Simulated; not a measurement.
# ReK2F6, r2SCAN +U: a self-consistent calculation at fixed positions

Program: an electronic-structure code (development build), plane waves with its own PAW datasets. The cell is a known structure type with other elements put in, at an estimated volume. It was generated, and needn't be a real material.

## Input

Lengths are in Å, energies in eV and positions fractional. Keys for the starting density, mixing and convergence are left out.

```yaml
crystal:
  lattice:
    - [0.0, 4.14024077, 4.14024077]
    - [4.14024077, 0.0, 4.14024077]
    - [4.14024077, 4.14024077, 0.0]
  atoms:
    - { symbol: Re, position: [0.0, 0.0, 0.0], spin: 3.0 }
    - { symbol: K, position: [0.25, 0.25, 0.25] }
    - { symbol: K, position: [0.75, 0.75, 0.75] }
    - { symbol: F, position: [0.767708976, 0.232291024, 0.232291024] }
    - { symbol: F, position: [0.232291024, 0.767708976, 0.767708976] }
    - { symbol: F, position: [0.232291024, 0.767708976, 0.232291024] }
    - { symbol: F, position: [0.767708976, 0.232291024, 0.767708976] }
    - { symbol: F, position: [0.232291024, 0.232291024, 0.767708976] }
    - { symbol: F, position: [0.767708976, 0.767708976, 0.232291024] }
kpoints:
  mp_grid: { grid: [4, 4, 4], shift: [0.0, 0.0, 0.0] }
magnetization:
  spin_polarized: true
scf:
  occupations: { method: fermi_dirac, width: 0.0922 }
hamiltonian:
  pseudopotentials: { kind: paw }
  xc: r2scan
  hubbard:
    projectors: all-electron-ortho-atomic
    sites: [{ species: Re, l: d, u_eff: 2.69 }]
basis:
  ecutwfc: 500
```

## Result

- Free energy: -18829.6220 eV per cell, -2092.1802 eV per atom (its zero depends on the PAW datasets)
- Energy extrapolated to zero smearing: -18829.6220 eV per cell
- Valence electrons: 75
- k-points at the start of the run: 8
- Spin: collinear
- Total spin moment of the cell: about 3.0 μB

Electrons near each atom are the smooth valence density's integral over a sphere (radii in Å: Re 1.40, K 1.40, F 0.96). The spheres may overlap, only waves up to 11 Å⁻¹ are summed, and the values aren't ionic charges. The spin moments are the program's own, from other spheres that don't overlap.

| Atom | Electrons | Spin moment, μB |
|---|---|---|
| Re 1 | 14.44 | 1.43 |
| K 2 | 7.81 | 0.00 |
| K 3 | 7.81 | 0.00 |
| F 4 | 6.78 | 0.07 |
| F 5 | 6.78 | 0.07 |
| F 6 | 6.78 | 0.07 |
| F 7 | 6.78 | 0.07 |
| F 8 | 6.78 | 0.07 |
| F 9 | 6.78 | 0.07 |

Eigenvalues of the Hubbard occupation matrices (spin up; spin down):

- Re 1 5d: 0.32 0.32 0.99 0.99 0.99; 0.17 0.17 0.17 0.29 0.29

Long-wave Fourier components of the smooth valence density, as the integral over the cell of the density times exp(-iG·r), in electrons:

| h k l | d, Å | Re | Im |
|---|---|---|---|
| 0 0 1 | 4.781 | 15.4 | 0.00 |
| 0 1 0 | 4.781 | 15.4 | 0.00 |
| 1 0 0 | 4.781 | 15.4 | 0.00 |
| 1 1 1 | 4.781 | 15.4 | 0.00 |
| 0 1 1 | 4.140 | 10.5 | 0.00 |
| 1 0 1 | 4.140 | 10.5 | 0.00 |
| 1 1 0 | 4.140 | 10.5 | 0.00 |
| 0 1 -1 | 2.928 | 7.40 | 0.00 |
| 1 0 -1 | 2.928 | 7.40 | 0.00 |
| 1 1 2 | 2.928 | 7.40 | 0.00 |
| 1 -1 0 | 2.928 | 7.40 | 0.00 |
| 1 2 1 | 2.928 | 7.40 | 0.00 |
| 2 1 1 | 2.928 | 7.40 | 0.00 |
| 0 1 2 | 2.497 | 5.52 | 0.00 |

This state isn't known to be the ground state.
